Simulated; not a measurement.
# Se6ZrV, r2SCAN +U: a self-consistent calculation at fixed positions

Program: an electronic-structure code (development build), plane waves with its own PAW datasets. The cell is a known structure type with other elements put in, at an estimated volume. It was generated, and needn't be a real material.

## Input

Lengths are in Å, energies in eV and positions fractional. Keys for the starting density, mixing and convergence are left out.

```yaml
crystal:
  lattice:
    - [0.0, 5.107139, 5.107139]
    - [5.107139, 0.0, 5.107139]
    - [5.107139, 5.107139, 0.0]
  atoms:
    - { symbol: Se, position: [0.24575, 0.75425, 0.24575] }
    - { symbol: Se, position: [0.24575, 0.75425, 0.75425] }
    - { symbol: Se, position: [0.75425, 0.24575, 0.75425] }
    - { symbol: Se, position: [0.75425, 0.24575, 0.24575] }
    - { symbol: Se, position: [0.24575, 0.24575, 0.75425] }
    - { symbol: Se, position: [0.75425, 0.75425, 0.24575] }
    - { symbol: Zr, position: [0.0, 0.0, 0.0] }
    - { symbol: V, position: [0.5, 0.5, 0.5] }
kpoints:
  mp_grid: { grid: [3, 3, 3], shift: [0.0, 0.0, 0.0] }
magnetization:
  spin_polarized: false
scf:
  occupations: { method: methfessel_paxton, width: 0.0338 }
  lower_state_search: "off"
hamiltonian:
  pseudopotentials: { kind: paw }
  xc: r2scan
  hubbard:
    projectors: atomic
    sites: [{ species: V, l: d, u: 6.84, j: 0.58 }]
basis:
  ecutwfc: 500
```

## Result

- Free energy: -39975.6963 eV per cell, -4996.9620 eV per atom (its zero depends on the PAW datasets)
- Energy extrapolated to zero smearing: -39975.6965 eV per cell
- Valence electrons: 121
- k-points at the start of the run: 4
- Spin: not polarised

Electrons near each atom are the smooth valence density's integral over a sphere (radii in Å: Se 1.40, Zr 1.40, V 1.40). The spheres may overlap, only waves up to 11 Å⁻¹ are summed, and the values aren't ionic charges.

| Atom | Electrons |
|---|---|
| Se 1 | 14.90 |
| Se 2 | 14.90 |
| Se 3 | 14.90 |
| Se 4 | 14.90 |
| Se 5 | 14.90 |
| Se 6 | 14.90 |
| Zr 7 | 10.33 |
| V 8 | 11.78 |

Eigenvalues of the Hubbard occupation matrices (for one spin):

- V 8 3d: 0.13 0.13 0.13 0.80 0.80

Long-wave Fourier components of the smooth valence density, as its integral over the cell times exp(-iG·r), in electrons:

| h k l | d, Å | Re | Im |
|---|---|---|---|
| 0 0 1 | 5.897 | 0.79 | 0.00 |
| 0 1 0 | 5.897 | 0.79 | 0.00 |
| 1 0 0 | 5.897 | 0.79 | 0.00 |
| 1 1 1 | 5.897 | 0.79 | 0.00 |
| 0 1 1 | 5.107 | 47.0 | 0.00 |
| 1 0 1 | 5.107 | 47.0 | 0.00 |
| 1 1 0 | 5.107 | 47.0 | 0.00 |
| 0 1 -1 | 3.611 | -7.88 | 0.00 |
| 1 0 -1 | 3.611 | -7.88 | 0.00 |
| 1 1 2 | 3.611 | -7.88 | 0.00 |
| 1 2 1 | 3.611 | -7.88 | 0.00 |
| 1 -1 0 | 3.611 | -7.88 | 0.00 |
| 2 1 1 | 3.611 | -7.88 | 0.00 |
| 0 1 2 | 3.080 | -2.91 | 0.00 |

A later search on this cell and these settings reached a state 1.4 meV per atom lower, so the state above isn't the ground state.
